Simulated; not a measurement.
# Ir2Pb2As2O10, PBE: a self-consistent calculation at fixed positions

Program: an electronic-structure code (development build), plane waves with its own PAW datasets. The cell is a known structure type with other elements put in, at an estimated volume. It was generated, and needn't be a real material.

## Input

Lengths are in Å, energies in eV and positions fractional. Keys for the starting density, mixing and convergence are left out.

```yaml
crystal:
  lattice:
    - [6.685097, 0.0, 0.0]
    - [-2.454834, 6.342741, 0.0]
    - [-0.491401, -1.882696, 4.836231]
  atoms:
    - { symbol: Ir, position: [0.3634, 0.7345, 0.8307] }
    - { symbol: Ir, position: [0.6366, 0.2655, 0.1693] }
    - { symbol: Pb, position: [0.23608, 0.96812, 0.40945] }
    - { symbol: Pb, position: [0.76392, 0.03188, 0.59055] }
    - { symbol: As, position: [0.1864, 0.3875, 0.1578] }
    - { symbol: As, position: [0.8136, 0.6125, 0.8422] }
    - { symbol: O, position: [0.501, 0.05, 0.77] }
    - { symbol: O, position: [0.499, 0.95, 0.23] }
    - { symbol: O, position: [0.228, 0.628, 0.416] }
    - { symbol: O, position: [0.772, 0.372, 0.584] }
    - { symbol: O, position: [0.235, 0.423, 0.864] }
    - { symbol: O, position: [0.765, 0.577, 0.136] }
    - { symbol: O, position: [0.917, 0.202, 0.084] }
    - { symbol: O, position: [0.083, 0.798, 0.916] }
    - { symbol: O, position: [0.347, 0.275, 0.268] }
    - { symbol: O, position: [0.653, 0.725, 0.732] }
kpoints:
  mp_grid: { grid: [3, 3, 4], shift: [0.0, 0.0, 0.0] }
magnetization:
  spin_polarized: false
scf:
  occupations: { method: tetrahedron }
  lower_state_search: "off"
hamiltonian:
  pseudopotentials: { kind: paw }
  xc: pbe
basis:
  ecutwfc: 420
```

## Result

- Free energy: -63058.3033 eV per cell, -3941.1440 eV per atom (its zero depends on the PAW datasets)
- Valence electrons: 152
- k-points at the start of the run: 19
- Spin: not polarised

Electrons near each atom are the smooth valence density's integral over a sphere (radii in Å: Ir 1.40, Pb 1.40, As 1.40, O 0.95). The spheres may overlap, only waves up to 11 Å⁻¹ are summed, and the values aren't ionic charges.

| Atom | Electrons |
|---|---|
| Ir 1 | 16.16 |
| Ir 2 | 16.16 |
| Pb 3 | 12.18 |
| Pb 4 | 12.18 |
| As 5 | 16.91 |
| As 6 | 16.91 |
| O 7 | 5.77 |
| O 8 | 5.77 |
| O 9 | 5.85 |
| O 10 | 5.85 |
| O 11 | 5.81 |
| O 12 | 5.81 |
| O 13 | 5.78 |
| O 14 | 5.78 |
| O 15 | 5.84 |
| O 16 | 5.84 |

Long-wave Fourier components of the smooth valence density, as its integral over the cell times exp(-iG·r), in electrons:

| h k l | d, Å | Re | Im |
|---|---|---|---|
| 1 0 0 | 6.069 | -12.1 | 0.00 |
| 0 1 0 | 5.911 | -5.47 | 0.00 |
| 1 -1 0 | 5.514 | -21.9 | 0.00 |
| 0 0 1 | 4.836 | 15.8 | 0.00 |
| 0 1 -1 | 4.663 | 14.6 | 0.00 |
| 1 0 -1 | 4.291 | 17.0 | 0.00 |
| 1 -1 1 | 3.896 | -4.90 | 0.00 |
| 1 1 0 | 3.565 | -4.06 | 0.00 |
| 1 1 -1 | 3.526 | -17.2 | 0.00 |
| 1 -1 -1 | 3.422 | 9.34 | 0.00 |
| 1 0 1 | 3.420 | -11.6 | 0.00 |
| 2 -1 0 | 3.307 | 33.5 | 0.00 |
| 1 -2 0 | 3.230 | -17.7 | 0.00 |
| 0 1 1 | 3.215 | -50.5 | 0.00 |

This state isn't known to be the ground state.
